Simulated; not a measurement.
# CH4, a composed functional: a self-consistent calculation at fixed positions

Program: an electronic-structure code (development build), plane waves with its own PAW datasets. The system is an isolated atom, molecule or cluster in a periodic box.

## Input

Lengths are in Å, energies in eV and positions fractional. Keys for the starting density, mixing and convergence are left out.

```yaml
crystal:
  lattice:
    - [11.973897, 0.0, 0.0]
    - [0.0, 11.855867, 0.0]
    - [0.0, 0.0, 11.896579]
  atoms:
    - { symbol: C, position: [0.484184084, 0.47854922, 0.516296115] }
    - { symbol: H, position: [0.47263932, 0.566593904, 0.523039863] }
    - { symbol: H, position: [0.429133912, 0.433406096, 0.568077092] }
    - { symbol: H, position: [0.467012252, 0.452951568, 0.431922908] }
    - { symbol: H, position: [0.570866088, 0.453113627, 0.538088241] }
kpoints:
  mp_grid: { grid: [1, 1, 1], shift: [0.0, 0.0, 0.0] }
magnetization:
  spin_polarized: false
scf:
  occupations: { method: fixed }
  lower_state_search: "off"
hamiltonian:
  pseudopotentials: { kind: paw }
  xc: { exchange: r2scan, correlation: pbe }
basis:
  ecutwfc: 500
```

## Result

- Free energy: -317.1798 eV per cell, -63.4360 eV per atom (its zero depends on the PAW datasets)
- Valence electrons: 8
- k-points at the start of the run: 1
- Spin: not polarised

Electrons near each atom are the smooth valence density's integral over a sphere (radii in Å: C 1.06, H 0.66). The spheres may overlap, only waves up to 11 Å⁻¹ are summed, and the values aren't ionic charges.

| Atom | Electrons |
|---|---|
| C 1 | 4.70 |
| H 2 | 0.92 |
| H 3 | 0.93 |
| H 4 | 0.91 |
| H 5 | 0.85 |

Long-wave Fourier components of the smooth valence density, as its integral over the cell times exp(-iG·r), in electrons:

| h k l | d, Å | Re | Im |
|---|---|---|---|
| 1 0 0 | 11.974 | -7.53 | -0.74 |
| 0 0 1 | 11.897 | -7.53 | 0.77 |
| 0 1 0 | 11.856 | -7.48 | -1.08 |
| 1 0 1 | 8.439 | 7.15 | -0.01 |
| 1 0 -1 | 8.439 | 7.04 | 1.38 |
| 1 1 0 | 8.425 | 6.96 | 1.67 |
| 1 -1 0 | 8.425 | 7.14 | -0.31 |
| 0 1 1 | 8.398 | 7.16 | 0.28 |
| 0 1 -1 | 8.398 | 6.95 | 1.69 |
| 1 1 1 | 6.875 | -6.70 | -0.91 |
| 1 1 -1 | 6.875 | -6.44 | -2.16 |
| 1 -1 1 | 6.875 | -6.68 | 0.93 |
| 1 -1 -1 | 6.875 | -6.76 | -0.37 |
| 2 0 0 | 5.987 | 6.27 | 1.34 |

This state isn't known to be the ground state.
